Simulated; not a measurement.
# Ag4O4Rb4, r2SCAN: a self-consistent calculation at fixed positions

Program: an electronic-structure code (development build), plane waves with its own PAW datasets. The cell is strained, with displaced atoms. It was generated, and needn't be a real material.

## Input

Lengths are in Å, energies in eV and positions fractional. Keys for the starting density, mixing and convergence are left out.

```yaml
crystal:
  lattice:
    - [0.142357, -0.042017, 5.729638]
    - [5.219214, -5.012536, 3.027813]
    - [4.968188, 4.903868, -2.776114]
  atoms:
    - { symbol: Ag, position: [0.118422, 0.020349, 0.286581] }
    - { symbol: Ag, position: [0.138663, 0.713047, 0.011663] }
    - { symbol: Ag, position: [0.830307, 0.013933, 0.70397] }
    - { symbol: Ag, position: [0.860223, 0.293717, 0.994533] }
    - { symbol: O, position: [0.996968, 0.287911, 0.295838] }
    - { symbol: O, position: [0.286901, 0.703706, 0.289614] }
    - { symbol: O, position: [0.9917, 0.705141, 0.709087] }
    - { symbol: O, position: [0.711373, 0.283652, 0.718581] }
    - { symbol: Rb, position: [0.172892, 0.331804, 0.679605] }
    - { symbol: Rb, position: [0.498574, 0.319966, 0.315337] }
    - { symbol: Rb, position: [0.823962, 0.679289, 0.313893] }
    - { symbol: Rb, position: [0.509934, 0.676201, 0.680197] }
kpoints:
  mp_grid: { grid: [4, 3, 3], shift: [0.5, 0.5, 0.0] }
magnetization:
  spin_polarized: false
scf:
  occupations: { method: fermi_dirac }
  lower_state_search: "off"
hamiltonian:
  pseudopotentials: { kind: paw }
  xc: r2scan
basis:
  ecutwfc: 500
```

## Result

- Free energy: -45801.1932 eV per cell, -3816.7661 eV per atom (its zero depends on the PAW datasets)
- Energy extrapolated to zero smearing: -45801.1931 eV per cell
- Valence electrons: 136
- k-points at the start of the run: 18
- Spin: not polarised

Electrons near each atom are the smooth valence density's integral over a sphere (radii in Å: Ag 1.40, O 0.95, Rb 1.40). The spheres may overlap, only waves up to 11 Å⁻¹ are summed, and the values aren't ionic charges.

| Atom | Electrons |
|---|---|
| Ag 1 | 18.24 |
| Ag 2 | 18.27 |
| Ag 3 | 18.22 |
| Ag 4 | 18.30 |
| O 5 | 5.66 |
| O 6 | 5.62 |
| O 7 | 5.58 |
| O 8 | 5.70 |
| Rb 9 | 7.51 |
| Rb 10 | 7.50 |
| Rb 11 | 7.50 |
| Rb 12 | 7.50 |

Long-wave Fourier components of the smooth valence density, as the integral over the cell of the density times exp(-iG·r), in electrons:

| h k l | d, Å | Re | Im |
|---|---|---|---|
| 0 1 0 | 7.162 | 6.41 | -3.51 |
| 0 0 1 | 7.012 | 7.68 | -1.03 |
| 1 1 0 | 5.097 | 38.9 | 1.33 |
| 0 1 1 | 5.088 | -9.21 | 0.65 |
| 1 1 -1 | 4.982 | 38.3 | 1.30 |
| 0 1 -1 | 4.936 | -11.2 | 1.25 |
| 1 0 0 | 4.922 | 41.9 | 4.02 |
| 1 0 -1 | 4.887 | 42.3 | 3.11 |
| 1 2 0 | 3.659 | -9.68 | -1.06 |
| 1 1 1 | 3.595 | -8.13 | -3.29 |
| 1 2 -1 | 3.588 | -9.76 | -2.76 |
| 0 2 0 | 3.581 | -26.7 | -5.84 |
| 0 0 2 | 3.506 | -27.1 | -2.27 |
| 1 0 1 | 3.506 | -10.1 | -4.84 |

This state isn't known to be the ground state.
